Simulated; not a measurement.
# Mg4Ir4Te4, a composed functional: a self-consistent calculation at fixed positions

Program: an electronic-structure code (development build), plane waves with its own PAW datasets. The cell is a known structure type with other elements put in, at an estimated volume. It was generated, and needn't be a real material.

## Input

Lengths are in Å, energies in eV and positions fractional. Keys for the starting density, mixing and convergence are left out.

```yaml
crystal:
  lattice:
    - [7.338273, 0.0, 0.0]
    - [0.0, 4.615038, 0.0]
    - [0.0, 0.0, 7.869223]
  atoms:
    - { symbol: Mg, position: [0.00194, 0.25, 0.68763] }
    - { symbol: Mg, position: [0.49806, 0.75, 0.18763] }
    - { symbol: Mg, position: [0.50194, 0.25, 0.81237] }
    - { symbol: Mg, position: [0.99806, 0.75, 0.31237] }
    - { symbol: Ir, position: [0.34605, 0.25, 0.44589] }
    - { symbol: Ir, position: [0.15395, 0.75, 0.94589] }
    - { symbol: Ir, position: [0.84605, 0.25, 0.05411] }
    - { symbol: Ir, position: [0.65395, 0.75, 0.55411] }
    - { symbol: Te, position: [0.21043, 0.25, 0.11862] }
    - { symbol: Te, position: [0.28957, 0.75, 0.61862] }
    - { symbol: Te, position: [0.71043, 0.25, 0.38138] }
    - { symbol: Te, position: [0.78957, 0.75, 0.88138] }
kpoints:
  mp_grid: { grid: [3, 4, 3], shift: [0.0, 0.0, 0.5] }
magnetization:
  spin_polarized: false
scf:
  occupations: { method: gaussian, width: 0.0512 }
  lower_state_search: "off"
hamiltonian:
  pseudopotentials: { kind: paw }
  xc: { exchange: r2scan, correlation: pbesol }
basis:
  ecutwfc: 500
```

## Result

- Free energy: -83578.1611 eV per cell, -6964.8468 eV per atom (its zero depends on the PAW datasets)
- Energy extrapolated to zero smearing: -83578.1548 eV per cell
- Valence electrons: 172
- k-points at the start of the run: 12
- Spin: not polarised

Electrons near each atom are the smooth valence density's integral over a sphere (radii in Å: Mg 1.40, Ir 1.40, Te 1.40). The spheres may overlap, only waves up to 11 Å⁻¹ are summed, and the values aren't ionic charges.

| Atom | Electrons |
|---|---|
| Mg 1 | 8.65 |
| Mg 2 | 8.65 |
| Mg 3 | 8.65 |
| Mg 4 | 8.65 |
| Ir 5 | 15.95 |
| Ir 6 | 15.95 |
| Ir 7 | 15.95 |
| Ir 8 | 15.95 |
| Te 9 | 14.20 |
| Te 10 | 14.20 |
| Te 11 | 14.20 |
| Te 12 | 14.20 |

Long-wave Fourier components of the smooth valence density, as its integral over the cell times exp(-iG·r), in electrons:

| h k l | d, Å | Re | Im |
|---|---|---|---|
| 1 0 1 | 5.367 | 27.0 | 0.00 |
| 1 0 -1 | 5.367 | 27.0 | 0.00 |
| 0 1 1 | 3.981 | -18.9 | 0.00 |
| 0 1 -1 | 3.981 | 18.9 | 0.00 |
| 0 0 2 | 3.935 | 20.2 | 0.00 |
| 2 0 0 | 3.669 | -25.0 | 0.00 |
| 1 1 1 | 3.499 | 5.80 | 0.00 |
| 1 1 -1 | 3.499 | 5.80 | 0.00 |
| 1 -1 1 | 3.499 | -5.80 | 0.00 |
| 1 -1 -1 | 3.499 | -5.80 | 0.00 |
| 1 0 2 | 3.468 | -17.2 | 0.00 |
| 1 0 -2 | 3.468 | 17.2 | 0.00 |
| 2 0 1 | 3.325 | 1.28 | 0.00 |
| 2 0 -1 | 3.325 | -1.28 | 0.00 |

This state isn't known to be the ground state.
